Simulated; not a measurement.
# Pr4Se6, r2SCAN: a self-consistent calculation at fixed positions

Program: an electronic-structure code (development build), plane waves with its own PAW datasets. The cell is a known structure type with other elements put in, at an estimated volume. It was generated, and needn't be a real material.

## Input

Lengths are in Å, energies in eV and positions fractional. Keys for the starting density, mixing and convergence are left out.

```yaml
crystal:
  lattice:
    - [7.351663, 0.0, 0.0]
    - [-3.675832, 2.122239, 6.602886]
    - [-3.675832, -6.366727, 0.0]
  atoms:
    - { symbol: Pr, position: [0.70014, 0.05021, 0.35007] }
    - { symbol: Pr, position: [0.29986, 0.44979, 0.14993] }
    - { symbol: Pr, position: [0.29986, 0.94979, 0.64993] }
    - { symbol: Pr, position: [0.70014, 0.55021, 0.85007] }
    - { symbol: Se, position: [0.8026, 0.75, 0.25] }
    - { symbol: Se, position: [0.1974, 0.75, 0.9474] }
    - { symbol: Se, position: [0.5, 0.75, 0.5526] }
    - { symbol: Se, position: [0.1974, 0.25, 0.75] }
    - { symbol: Se, position: [0.8026, 0.25, 0.0526] }
    - { symbol: Se, position: [0.5, 0.25, 0.4474] }
kpoints:
  mp_grid: { grid: [4, 3, 3], shift: [0.5, 0.5, 0.5] }
magnetization:
  spin_polarized: false
scf:
  occupations: { method: fermi_dirac }
  lower_state_search: standard
hamiltonian:
  pseudopotentials: { kind: paw }
  xc: r2scan
basis:
  ecutwfc: 500
```

## Result

- Free energy: -60679.1493 eV per cell, -6067.9149 eV per atom (its zero depends on the PAW datasets)
- Energy extrapolated to zero smearing: -60678.4913 eV per cell
- Valence electrons: 148
- k-points at the start of the run: 18
- Spin: not polarised

Electrons near each atom are the smooth valence density's integral over a sphere (radii in Å: Pr 1.40, Se 1.40). The spheres may overlap, only waves up to 11 Å⁻¹ are summed, and the values aren't ionic charges.

| Atom | Electrons |
|---|---|
| Pr 1 | 10.34 |
| Pr 2 | 10.34 |
| Pr 3 | 10.34 |
| Pr 4 | 10.34 |
| Se 5 | 15.16 |
| Se 6 | 15.16 |
| Se 7 | 15.16 |
| Se 8 | 15.16 |
| Se 9 | 15.16 |
| Se 10 | 15.16 |

Long-wave Fourier components of the smooth valence density, as the integral over the cell of the density times exp(-iG·r), in electrons:

| h k l | d, Å | Re | Im |
|---|---|---|---|
| 0 1 -1 | 5.356 | -21.6 | 0.00 |
| 1 0 0 | 5.356 | -21.6 | 0.00 |
| 1 -1 -1 | 5.356 | -21.6 | 0.00 |
| 0 1 1 | 3.909 | -15.3 | 0.00 |
| 1 -2 0 | 3.909 | -15.3 | 0.00 |
| 1 1 -1 | 3.909 | -15.3 | 0.00 |
| 1 -1 1 | 3.676 | -7.06 | 0.00 |
| 1 0 -2 | 3.676 | -7.06 | 0.00 |
| 2 -1 -1 | 3.676 | -7.06 | 0.00 |
| 0 2 0 | 3.301 | -49.2 | 0.00 |
| 1 0 1 | 3.212 | 57.3 | 0.00 |
| 1 -2 1 | 3.212 | -57.3 | 0.00 |
| 1 1 -2 | 3.212 | 57.3 | 0.00 |
| 1 -1 -2 | 3.212 | -57.3 | 0.00 |

This state isn't known to be the ground state. Spin polarisation was switched off, and a magnetic state may lie much lower.
